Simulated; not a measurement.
# S8Hg2Sn2Au4, a composed functional: a self-consistent calculation at fixed positions

Program: an electronic-structure code (development build), plane waves with its own PAW datasets. The cell is a known structure type with other elements put in, at an estimated volume. It was generated, and needn't be a real material.

## Input

Lengths are in Å, energies in eV and positions fractional. Keys for the starting density, mixing and convergence are left out.

```yaml
crystal:
  lattice:
    - [8.116276, 0.0, 0.0]
    - [0.0, 7.040948, 0.0]
    - [0.0, 0.0, 6.705304]
  atoms:
    - { symbol: S, position: [0.0, 0.637, 0.148] }
    - { symbol: S, position: [0.5, 0.363, 0.648] }
    - { symbol: Hg, position: [0.0, 0.6398, 0.53] }
    - { symbol: Hg, position: [0.5, 0.3602, 0.03] }
    - { symbol: S, position: [0.256, 0.178, 0.13] }
    - { symbol: S, position: [0.244, 0.822, 0.63] }
    - { symbol: S, position: [0.744, 0.178, 0.13] }
    - { symbol: S, position: [0.756, 0.822, 0.63] }
    - { symbol: Sn, position: [0.0, 0.339, 0.03] }
    - { symbol: Sn, position: [0.5, 0.661, 0.53] }
    - { symbol: Au, position: [0.2505, 0.1579, 0.502] }
    - { symbol: Au, position: [0.2495, 0.8421, 0.002] }
    - { symbol: Au, position: [0.7495, 0.1579, 0.502] }
    - { symbol: Au, position: [0.7505, 0.8421, 0.002] }
    - { symbol: S, position: [0.0, 0.32, 0.663] }
    - { symbol: S, position: [0.5, 0.68, 0.163] }
kpoints:
  mp_grid: { grid: [3, 3, 3], shift: [0.0, 0.5, 0.5] }
magnetization:
  spin_polarized: false
scf:
  occupations: { method: fermi_dirac }
  lower_state_search: "off"
hamiltonian:
  pseudopotentials: { kind: paw }
  xc: { exchange: b88, correlation: vwn5 }
basis:
  ecutwfc: 420
```

## Result

- Free energy: -100622.3068 eV per cell, -6288.8942 eV per atom (its zero depends on the PAW datasets)
- Energy extrapolated to zero smearing: -100622.2992 eV per cell
- Valence electrons: 192
- k-points at the start of the run: 8
- Spin: not polarised

Electrons near each atom are the smooth valence density's integral over a sphere (radii in Å: S 1.32, Hg 1.40, Sn 1.40, Au 1.40). The spheres may overlap, only waves up to 11 Å⁻¹ are summed, and the values aren't ionic charges.

| Atom | Electrons |
|---|---|
| S 1 | 5.48 |
| S 2 | 5.48 |
| Hg 3 | 18.73 |
| Hg 4 | 18.73 |
| S 5 | 5.45 |
| S 6 | 5.45 |
| S 7 | 5.45 |
| S 8 | 5.45 |
| Sn 9 | 12.44 |
| Sn 10 | 12.44 |
| Au 11 | 17.82 |
| Au 12 | 17.82 |
| Au 13 | 17.82 |
| Au 14 | 17.82 |
| S 15 | 5.44 |
| S 16 | 5.44 |

Long-wave Fourier components of the smooth valence density, as its integral over the cell times exp(-iG·r), in electrons:

| h k l | d, Å | Re | Im |
|---|---|---|---|
| 0 1 0 | 7.041 | -0.51 | 0.00 |
| 1 1 0 | 5.319 | 0.00 | 6.34 |
| 1 -1 0 | 5.319 | 0.00 | -6.34 |
| 1 0 1 | 5.169 | -10.5 | 3.07 |
| 1 0 -1 | 5.169 | -10.5 | -3.07 |
| 0 1 1 | 4.856 | -6.79 | 6.79 |
| 0 1 -1 | 4.856 | 6.79 | 6.79 |
| 1 1 1 | 4.167 | 7.31 | -0.23 |
| 1 1 -1 | 4.167 | 7.31 | 0.23 |
| 1 -1 1 | 4.167 | 7.31 | -0.23 |
| 1 -1 -1 | 4.167 | 7.31 | 0.23 |
| 2 0 0 | 4.058 | -7.59 | 0.00 |
| 0 2 0 | 3.521 | -47.9 | 0.00 |
| 2 1 0 | 3.516 | -69.6 | 0.00 |

This state isn't known to be the ground state.
